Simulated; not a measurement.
# CuKF3, r2SCANh: a self-consistent calculation at fixed positions

Program: an electronic-structure code (development build), plane waves with its own PAW datasets. The cell is a known structure type with other elements put in, at an estimated volume. It was generated, and needn't be a real material.

## Input

Lengths are in Å, energies in eV and positions fractional. Keys for the starting density, mixing and convergence are left out.

```yaml
crystal:
  lattice:
    - [4.133201, 0.0, 0.0]
    - [0.0, 4.133201, 0.0]
    - [0.0, 0.0, 4.133201]
  atoms:
    - { symbol: Cu, position: [0.0, 0.0, 0.0], spin: 1.0 }
    - { symbol: K, position: [0.5, 0.5, 0.5], spin: 0.0 }
    - { symbol: F, position: [0.5, 0.0, 0.0], spin: 0.0 }
    - { symbol: F, position: [0.0, 0.5, 0.0], spin: 0.0 }
    - { symbol: F, position: [0.0, 0.0, 0.5], spin: 0.0 }
kpoints:
  mp_grid: { grid: [4, 4, 4], shift: [0, 0, 0] }
magnetization:
  spin_polarized: true
scf:
  occupations: { method: fermi_dirac }
hamiltonian:
  pseudopotentials: { kind: paw }
  xc: r2scanh
basis:
  ecutwfc: 500
```

## Result

- Free energy: -10604.5485 eV per cell, -2120.9097 eV per atom (its zero depends on the PAW datasets)
- Energy extrapolated to zero smearing: -10604.5475 eV per cell
- Valence electrons: 49
- k-points at the start of the run: 10
- Spin: collinear
- Total spin moment of the cell: about 1.0 μB

Electrons near each atom are the smooth valence density's integral over a sphere (radii in Å: Cu 1.40, K 1.40, F 0.96). The spheres may overlap, only waves up to 11 Å⁻¹ are summed, and the values aren't ionic charges. The spin moments are the program's own, from other spheres that don't overlap.

| Atom | Electrons | Spin moment, μB |
|---|---|---|
| Cu 1 | 18.32 | 0.86 |
| K 2 | 7.82 | 0.00 |
| F 3 | 6.74 | 0.02 |
| F 4 | 6.72 | 0.08 |
| F 5 | 6.74 | 0.02 |

Long-wave Fourier components of the smooth valence density, as the integral over the cell of the density times exp(-iG·r), in electrons:

| h k l | d, Å | Re | Im |
|---|---|---|---|
| 0 0 1 | 4.133 | 15.9 | 0.00 |
| 0 1 0 | 4.133 | 16.0 | 0.00 |
| 1 0 0 | 4.133 | 15.9 | 0.00 |
| 0 1 1 | 2.923 | 13.7 | 0.00 |
| 0 1 -1 | 2.923 | 13.7 | 0.00 |
| 1 0 1 | 2.923 | 13.6 | 0.00 |
| 1 0 -1 | 2.923 | 13.6 | 0.00 |
| 1 1 0 | 2.923 | 13.7 | 0.00 |
| 1 -1 0 | 2.923 | 13.7 | 0.00 |
| 1 1 1 | 2.386 | -5.34 | 0.00 |
| 1 1 -1 | 2.386 | -5.34 | 0.00 |
| 1 -1 1 | 2.386 | -5.34 | 0.00 |
| 1 -1 -1 | 2.386 | -5.34 | 0.00 |
| 0 0 2 | 2.067 | 27.2 | 0.00 |

This state isn't known to be the ground state.
